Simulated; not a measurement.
# CsBi, r2SCAN: a self-consistent calculation at fixed positions

Program: an electronic-structure code (development build), plane waves with its own PAW datasets. The cell is a known structure type with other elements put in, at an estimated volume. It was generated, and needn't be a real material.

## Input

Lengths are in Å, energies in eV and positions fractional. Keys for the starting density, mixing and convergence are left out.

```yaml
crystal:
  lattice:
    - [0.0, 3.482833, 3.482833]
    - [3.482833, 0.0, 3.482833]
    - [3.482833, 3.482833, 0.0]
  atoms:
    - { symbol: Cs, position: [0.0, 0.0, 0.0] }
    - { symbol: Bi, position: [0.5, 0.5, 0.5] }
kpoints:
  mp_grid: { grid: [5, 5, 5], shift: [0.0, 0.0, 0.0] }
magnetization:
  spin_polarized: false
scf:
  occupations: { method: fermi_dirac }
  lower_state_search: "off"
hamiltonian:
  pseudopotentials: { kind: paw }
  xc: r2scan
basis:
  ecutwfc: 500
```

## Result

- Free energy: -18095.7921 eV per cell, -9047.8961 eV per atom (its zero depends on the PAW datasets)
- Energy extrapolated to zero smearing: -18095.7194 eV per cell
- Valence electrons: 24
- k-points at the start of the run: 10
- Spin: not polarised

Electrons near each atom are the smooth valence density's integral over a sphere (radii in Å: Cs 1.40, Bi 1.40). The spheres may overlap, only waves up to 11 Å⁻¹ are summed, and the values aren't ionic charges.

| Atom | Electrons |
|---|---|
| Cs 1 | 6.74 |
| Bi 2 | 12.87 |

Long-wave Fourier components of the smooth valence density, as its integral over the cell times exp(-iG·r), in electrons:

| h k l | d, Å | Re | Im |
|---|---|---|---|
| 0 1 0 | 4.022 | -5.56 | 0.00 |
| 1 0 0 | 4.022 | -5.56 | 0.00 |
| 0 0 1 | 4.022 | -5.56 | 0.00 |
| 1 1 1 | 4.022 | -5.56 | 0.00 |
| 1 1 0 | 3.483 | 13.0 | 0.00 |
| 0 1 1 | 3.483 | 13.0 | 0.00 |
| 1 0 1 | 3.483 | 13.0 | 0.00 |
| 0 1 -1 | 2.463 | 7.88 | 0.00 |
| 1 0 -1 | 2.463 | 7.88 | 0.00 |
| 1 2 1 | 2.463 | 7.88 | 0.00 |
| 1 -1 0 | 2.463 | 7.88 | 0.00 |
| 2 1 1 | 2.463 | 7.88 | 0.00 |
| 1 1 2 | 2.463 | 7.88 | 0.00 |
| 0 2 1 | 2.100 | -3.89 | 0.00 |

This state isn't known to be the ground state.
